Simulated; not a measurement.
# Sc2Fe2Ga6, PBEsol: a self-consistent calculation at fixed positions

Program: an electronic-structure code (development build), plane waves with its own PAW datasets. The cell is a known structure type with other elements put in, then strained and with its atoms displaced. It was generated, and needn't be a real material.

## Input

Lengths are in Å, energies in eV and positions fractional. Keys for the starting density, mixing and convergence are left out.

```yaml
crystal:
  lattice:
    - [3.014866, 5.422018, -0.01597]
    - [-3.050976, 5.442865, -0.046997]
    - [0.039772, -3.65412, 5.566801]
  atoms:
    - { symbol: Sc, position: [0.238412, 0.175664, 0.616253] }
    - { symbol: Sc, position: [0.709682, 0.675634, 0.122814] }
    - { symbol: Fe, position: [0.981175, 0.000857, 0.973915] }
    - { symbol: Fe, position: [0.490413, 0.50759, 0.50383] }
    - { symbol: Ga, position: [0.114047, 0.42991, 0.344331] }
    - { symbol: Ga, position: [0.753887, 0.128343, 0.308723] }
    - { symbol: Ga, position: [0.398834, 0.813208, 0.335829] }
    - { symbol: Ga, position: [0.315298, 0.888823, 0.795935] }
    - { symbol: Ga, position: [0.899677, 0.617615, 0.815336] }
    - { symbol: Ga, position: [0.614804, 0.289574, 0.811708] }
kpoints:
  mp_grid: { grid: [4, 4, 3], shift: [0.0, 0.5, 0.5] }
magnetization:
  spin_polarized: false
scf:
  occupations: { method: gaussian, width: 0.0334 }
  lower_state_search: "off"
hamiltonian:
  pseudopotentials: { kind: paw }
  xc: pbesol
basis:
  ecutwfc: 420
```

## Result

- Free energy: -35572.4176 eV per cell, -3557.2418 eV per atom (its zero depends on the PAW datasets)
- Energy extrapolated to zero smearing: -35572.4149 eV per cell
- Valence electrons: 132
- k-points at the start of the run: 24
- Spin: not polarised

Electrons near each atom are the smooth valence density's integral over a sphere (radii in Å: Sc 1.40, Fe 1.40, Ga 1.40). The spheres may overlap, only waves up to 11 Å⁻¹ are summed, and the values aren't ionic charges.

| Atom | Electrons |
|---|---|
| Sc 1 | 10.18 |
| Sc 2 | 10.03 |
| Fe 3 | 15.68 |
| Fe 4 | 16.01 |
| Ga 5 | 12.24 |
| Ga 6 | 12.08 |
| Ga 7 | 12.35 |
| Ga 8 | 12.28 |
| Ga 9 | 12.12 |
| Ga 10 | 12.40 |

Long-wave Fourier components of the smooth valence density, as its integral over the cell times exp(-iG·r), in electrons:

| h k l | d, Å | Re | Im |
|---|---|---|---|
| 0 0 1 | 5.545 | -4.72 | 4.51 |
| 1 1 -1 | 5.181 | -0.01 | -0.98 |
| 0 1 0 | 5.038 | -0.51 | 1.93 |
| 1 0 0 | 5.038 | -5.79 | 1.43 |
| 1 1 0 | 4.524 | 15.3 | -11.4 |
| 0 1 -1 | 4.506 | 16.5 | 8.57 |
| 1 0 -1 | 4.452 | 17.5 | 19.5 |
| 1 1 -2 | 3.321 | 25.0 | -10.0 |
| 1 0 1 | 3.272 | 26.5 | 17.5 |
| 0 1 1 | 3.252 | 21.0 | 11.3 |
| 1 2 -1 | 3.119 | 9.89 | 3.45 |
| 2 1 -1 | 3.100 | 15.4 | -0.65 |
| 1 -1 0 | 3.033 | 2.93 | -2.81 |
| 0 1 -2 | 2.838 | -2.35 | -1.63 |

This state isn't known to be the ground state.
